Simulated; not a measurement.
# Li4Sc4Pr4, PBE: a self-consistent calculation at fixed positions

Program: an electronic-structure code (development build), plane waves with its own PAW datasets. The cell is a known structure type with other elements put in, at an estimated volume. It was generated, and needn't be a real material.

## Input

Lengths are in Å, energies in eV and positions fractional. Keys for the starting density, mixing and convergence are left out.

```yaml
crystal:
  lattice:
    - [4.24330234, 4.24330234, 0.0]
    - [0.0, 4.24330234, 6.8022472]
    - [4.24330234, 0.0, 6.8022472]
  atoms:
    - { symbol: Li, position: [0.0, 0.25, 0.75] }
    - { symbol: Li, position: [0.5, 0.75, 0.25] }
    - { symbol: Li, position: [0.0, 0.75, 0.25] }
    - { symbol: Li, position: [0.5, 0.25, 0.75] }
    - { symbol: Sc, position: [0.42735, 0.82265, 0.82265] }
    - { symbol: Sc, position: [0.92735, 0.32265, 0.32265] }
    - { symbol: Sc, position: [0.07265, 0.67735, 0.67735] }
    - { symbol: Sc, position: [0.57265, 0.17735, 0.17735] }
    - { symbol: Pr, position: [0.1502, 0.0998, 0.0998] }
    - { symbol: Pr, position: [0.6502, 0.5998, 0.5998] }
    - { symbol: Pr, position: [0.3498, 0.4002, 0.4002] }
    - { symbol: Pr, position: [0.8498, 0.9002, 0.9002] }
kpoints:
  mp_grid: { grid: [4, 4, 4], shift: [0.0, 0.5, 0.5] }
magnetization:
  spin_polarized: true
scf:
  occupations: { method: fermi_dirac }
hamiltonian:
  pseudopotentials: { kind: paw }
  xc: pbe
basis:
  ecutwfc: 420
```

## Result

- Free energy: -37092.3820 eV per cell, -3091.0318 eV per atom (its zero depends on the PAW datasets)
- Energy extrapolated to zero smearing: -37091.9130 eV per cell
- Valence electrons: 108
- k-points at the start of the run: 32 (the crystal's symmetry wasn't imposed)
- Spin: collinear
- Total spin moment of the cell: about 0.0 μB

Electrons near each atom are the smooth valence density's integral over a sphere (radii in Å: Li 1.40, Sc 1.40, Pr 1.40). The spheres may overlap, only waves up to 11 Å⁻¹ are summed, and the values aren't ionic charges. The spin moments are the program's own, from other spheres that don't overlap.

| Atom | Electrons | Spin moment, μB |
|---|---|---|
| Li 1 | 3.44 | 0.00 |
| Li 2 | 3.44 | 0.00 |
| Li 3 | 3.44 | 0.00 |
| Li 4 | 3.44 | 0.00 |
| Sc 5 | 9.52 | 0.12 |
| Sc 6 | 9.52 | 0.12 |
| Sc 7 | 9.52 | -0.12 |
| Sc 8 | 9.52 | -0.12 |
| Pr 9 | 10.73 | -2.06 |
| Pr 10 | 10.73 | -2.06 |
| Pr 11 | 10.73 | 2.06 |
| Pr 12 | 10.73 | 2.06 |

Long-wave Fourier components of the smooth valence density, as its integral over the cell times exp(-iG·r), in electrons:

| h k l | d, Å | Re | Im |
|---|---|---|---|
| 0 1 1 | 6.802 | 0.65 | 0.00 |
| 1 2 1 | 3.600 | -3.71 | 0.00 |
| 1 0 -1 | 3.600 | 3.71 | 0.00 |
| 1 1 2 | 3.600 | -3.71 | 0.00 |
| 1 -1 0 | 3.600 | 3.71 | 0.00 |
| 0 2 2 | 3.401 | -20.2 | 0.00 |
| 0 1 -1 | 3.001 | 39.8 | 0.00 |
| 2 1 1 | 3.001 | -39.8 | 0.00 |
| 0 0 2 | 2.745 | -14.8 | 0.00 |
| 0 2 0 | 2.745 | -14.8 | 0.00 |
| 2 0 0 | 2.745 | 14.9 | 0.00 |
| 2 2 2 | 2.745 | 14.9 | 0.00 |
| 1 2 3 | 2.654 | -32.5 | 0.00 |
| 1 3 2 | 2.654 | -32.5 | 0.00 |

This state isn't known to be the ground state. An open f shell has many self-consistent states, and a run often ends in a higher one.
